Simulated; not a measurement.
# AuYb, PBE: a self-consistent calculation at fixed positions

Program: an electronic-structure code (development build), plane waves with its own PAW datasets. The cell is a known structure type with other elements put in, then strained and with its atoms displaced. It was generated, and needn't be a real material.

## Input

Lengths are in Å, energies in eV and positions fractional. Keys for the starting density, mixing and convergence are left out.

```yaml
crystal:
  lattice:
    - [3.525979, 0.004946, 0.001937]
    - [0.004946, 3.537687, 0.017572]
    - [0.001937, 0.017572, 3.534408]
  atoms:
    - { symbol: Au, position: [0.49277, 0.536893, 0.544257] }
    - { symbol: Yb, position: [0.007121, 0.027806, 0.992282] }
kpoints:
  mp_grid: { grid: [5, 5, 5], shift: [0.5, 0.5, 0.0] }
magnetization:
  spin_polarized: false
scf:
  occupations: { method: fermi_dirac }
  lower_state_search: "off"
hamiltonian:
  pseudopotentials: { kind: paw }
  xc: pbe
basis:
  ecutwfc: 420
```

## Result

- Free energy: -26945.9599 eV per cell, -13472.9800 eV per atom (its zero depends on the PAW datasets)
- Energy extrapolated to zero smearing: -26945.9017 eV per cell
- Valence electrons: 43
- k-points at the start of the run: 63
- Spin: not polarised

Electrons near each atom are the smooth valence density's integral over a sphere (radii in Å: Au 1.40, Yb 1.40). The spheres may overlap, only waves up to 11 Å⁻¹ are summed, and the values aren't ionic charges.

| Atom | Electrons |
|---|---|
| Au 1 | 17.92 |
| Yb 2 | 22.12 |

Long-wave Fourier components of the smooth valence density, as the integral over the cell of the density times exp(-iG·r), in electrons:

| h k l | d, Å | Re | Im |
|---|---|---|---|
| 0 1 0 | 3.538 | 4.68 | -0.05 |
| 0 0 1 | 3.534 | 5.11 | 4.55 |
| 1 0 0 | 3.526 | 4.59 | -1.41 |
| 0 1 1 | 2.513 | 23.0 | -6.59 |
| 1 1 0 | 2.501 | 23.7 | -4.96 |
| 1 0 1 | 2.498 | 23.9 | -2.18 |
| 1 0 -1 | 2.495 | 23.6 | 1.72 |
| 1 -1 0 | 2.494 | 23.7 | 4.52 |
| 0 1 -1 | 2.488 | 23.7 | -2.76 |
| 1 1 1 | 2.049 | 5.61 | 1.16 |
| 1 -1 -1 | 2.044 | 6.06 | -2.81 |
| 1 1 -1 | 2.034 | 4.61 | -3.88 |
| 1 -1 1 | 2.032 | 4.82 | 2.16 |
| 0 2 0 | 1.769 | 14.6 | -6.01 |

This state isn't known to be the ground state.
